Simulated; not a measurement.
# MoK2Cl6, PBE: a self-consistent calculation at fixed positions

Program: an electronic-structure code (development build), plane waves with its own PAW datasets. The cell is a known structure type with other elements put in, at an estimated volume. It was generated, and needn't be a real material.

## Input

Lengths are in Å, energies in eV and positions fractional. Keys for the starting density, mixing and convergence are left out.

```yaml
crystal:
  lattice:
    - [0.0, 4.98789095, 4.98789095]
    - [4.98789095, 0.0, 4.98789095]
    - [4.98789095, 4.98789095, 0.0]
  atoms:
    - { symbol: Mo, position: [0.0, 0.0, 0.0], spin: 2.0 }
    - { symbol: K, position: [0.25, 0.25, 0.25] }
    - { symbol: K, position: [0.75, 0.75, 0.75] }
    - { symbol: Cl, position: [0.759338975, 0.240661025, 0.240661025] }
    - { symbol: Cl, position: [0.240661025, 0.759338975, 0.759338975] }
    - { symbol: Cl, position: [0.240661025, 0.759338975, 0.240661025] }
    - { symbol: Cl, position: [0.759338975, 0.240661025, 0.759338975] }
    - { symbol: Cl, position: [0.240661025, 0.240661025, 0.759338975] }
    - { symbol: Cl, position: [0.759338975, 0.759338975, 0.240661025] }
kpoints:
  mp_grid: { grid: [3, 3, 3], shift: [0.0, 0.0, 0.0] }
magnetization:
  spin_polarized: true
scf:
  occupations: { method: gaussian, width: 0.0272 }
hamiltonian:
  pseudopotentials: { kind: paw }
  xc: pbe
basis:
  ecutwfc: 420
```

## Result

- Free energy: -14521.2592 eV per cell, -1613.4732 eV per atom (its zero depends on the PAW datasets)
- Energy extrapolated to zero smearing: -14521.2563 eV per cell
- Valence electrons: 74
- k-points at the start of the run: 4
- Spin: collinear
- Total spin moment of the cell: about 2.0 μB

Electrons near each atom are the smooth valence density's integral over a sphere (radii in Å: Mo 1.40, K 1.40, Cl 1.28). The spheres may overlap, only waves up to 11 Å⁻¹ are summed, and the values aren't ionic charges. The spin moments are the program's own, from other spheres that don't overlap.

| Atom | Electrons | Spin moment, μB |
|---|---|---|
| Mo 1 | 12.53 | 1.35 |
| K 2 | 7.78 | 0.00 |
| K 3 | 7.78 | 0.00 |
| Cl 4 | 6.23 | 0.01 |
| Cl 5 | 6.23 | 0.01 |
| Cl 6 | 6.23 | 0.01 |
| Cl 7 | 6.23 | 0.01 |
| Cl 8 | 6.23 | 0.01 |
| Cl 9 | 6.23 | 0.01 |

Long-wave Fourier components of the smooth valence density, as its integral over the cell times exp(-iG·r), in electrons:

| h k l | d, Å | Re | Im |
|---|---|---|---|
| 0 0 1 | 5.760 | 13.5 | 0.00 |
| 0 1 0 | 5.760 | 13.5 | 0.00 |
| 1 0 0 | 5.760 | 13.5 | 0.00 |
| 1 1 1 | 5.760 | 13.5 | 0.00 |
| 0 1 1 | 4.988 | 8.08 | 0.00 |
| 1 0 1 | 4.988 | 8.08 | 0.00 |
| 1 1 0 | 4.988 | 8.08 | 0.00 |
| 0 1 -1 | 3.527 | 11.7 | 0.00 |
| 1 0 -1 | 3.527 | 11.7 | 0.00 |
| 1 1 2 | 3.527 | 11.7 | 0.00 |
| 1 2 1 | 3.527 | 11.7 | 0.00 |
| 1 -1 0 | 3.527 | 11.7 | 0.00 |
| 2 1 1 | 3.527 | 11.7 | 0.00 |
| 0 1 2 | 3.008 | 7.17 | 0.00 |

This state isn't known to be the ground state.
